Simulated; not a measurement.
# Ca2Au2Bi2, PBE: a self-consistent calculation at fixed positions

Program: an electronic-structure code (development build), plane waves with its own PAW datasets. The cell is strained, with displaced atoms. It was generated, and needn't be a real material.

## Input

Lengths are in Å, energies in eV and positions fractional. Keys for the starting density, mixing and convergence are left out.

```yaml
crystal:
  lattice:
    - [-3.492753, -0.022324, 3.497934]
    - [3.487074, 0.025912, 3.492255]
    - [0.048237, 6.961986, 0.003588]
  atoms:
    - { symbol: Ca, position: [0.001142, 0.978936, 0.985475] }
    - { symbol: Ca, position: [0.490942, 0.509066, 0.515657] }
    - { symbol: Au, position: [0.996471, 0.494006, 0.262838] }
    - { symbol: Au, position: [0.519375, 0.985467, 0.740237] }
    - { symbol: Bi, position: [0.979357, 0.9999, 0.500726] }
    - { symbol: Bi, position: [0.522952, 0.512368, 0.004898] }
kpoints:
  mp_grid: { grid: [4, 4, 3], shift: [0.0, 0.0, 0.5] }
magnetization:
  spin_polarized: false
scf:
  occupations: { method: fermi_dirac, width: 0.0189 }
  lower_state_search: "off"
hamiltonian:
  pseudopotentials: { kind: paw }
  xc: pbe
basis:
  ecutwfc: 420
```

## Result

- Free energy: -54729.5903 eV per cell, -9121.5984 eV per atom (its zero depends on the PAW datasets)
- Energy extrapolated to zero smearing: -54729.5894 eV per cell
- Valence electrons: 88
- k-points at the start of the run: 26
- Spin: not polarised

Electrons near each atom are the smooth valence density's integral over a sphere (radii in Å: Ca 1.40, Au 1.40, Bi 1.40). The spheres may overlap, only waves up to 11 Å⁻¹ are summed, and the values aren't ionic charges.

| Atom | Electrons |
|---|---|
| Ca 1 | 8.44 |
| Ca 2 | 8.47 |
| Au 3 | 17.85 |
| Au 4 | 17.91 |
| Bi 5 | 12.89 |
| Bi 6 | 12.87 |

Long-wave Fourier components of the smooth valence density, as the integral over the cell of the density times exp(-iG·r), in electrons:

| h k l | d, Å | Re | Im |
|---|---|---|---|
| 0 0 1 | 6.962 | -2.45 | 1.31 |
| 1 0 0 | 4.943 | 0.12 | 4.92 |
| 0 1 0 | 4.935 | -0.10 | 3.20 |
| 1 0 -1 | 4.048 | -5.58 | 28.8 |
| 0 1 1 | 4.046 | -8.54 | 30.4 |
| 1 0 1 | 4.013 | -8.24 | -27.9 |
| 0 1 -1 | 4.006 | -4.59 | -27.7 |
| 1 1 0 | 3.495 | 4.14 | -0.42 |
| 1 -1 0 | 3.490 | 4.56 | 3.42 |
| 0 0 2 | 3.481 | 4.45 | -0.23 |
| 1 -1 -1 | 3.137 | 4.14 | -4.39 |
| 1 1 1 | 3.125 | 0.35 | -1.23 |
| 1 1 -1 | 3.122 | 2.73 | -2.97 |
| 1 -1 1 | 3.103 | -0.65 | -2.06 |

This state isn't known to be the ground state.
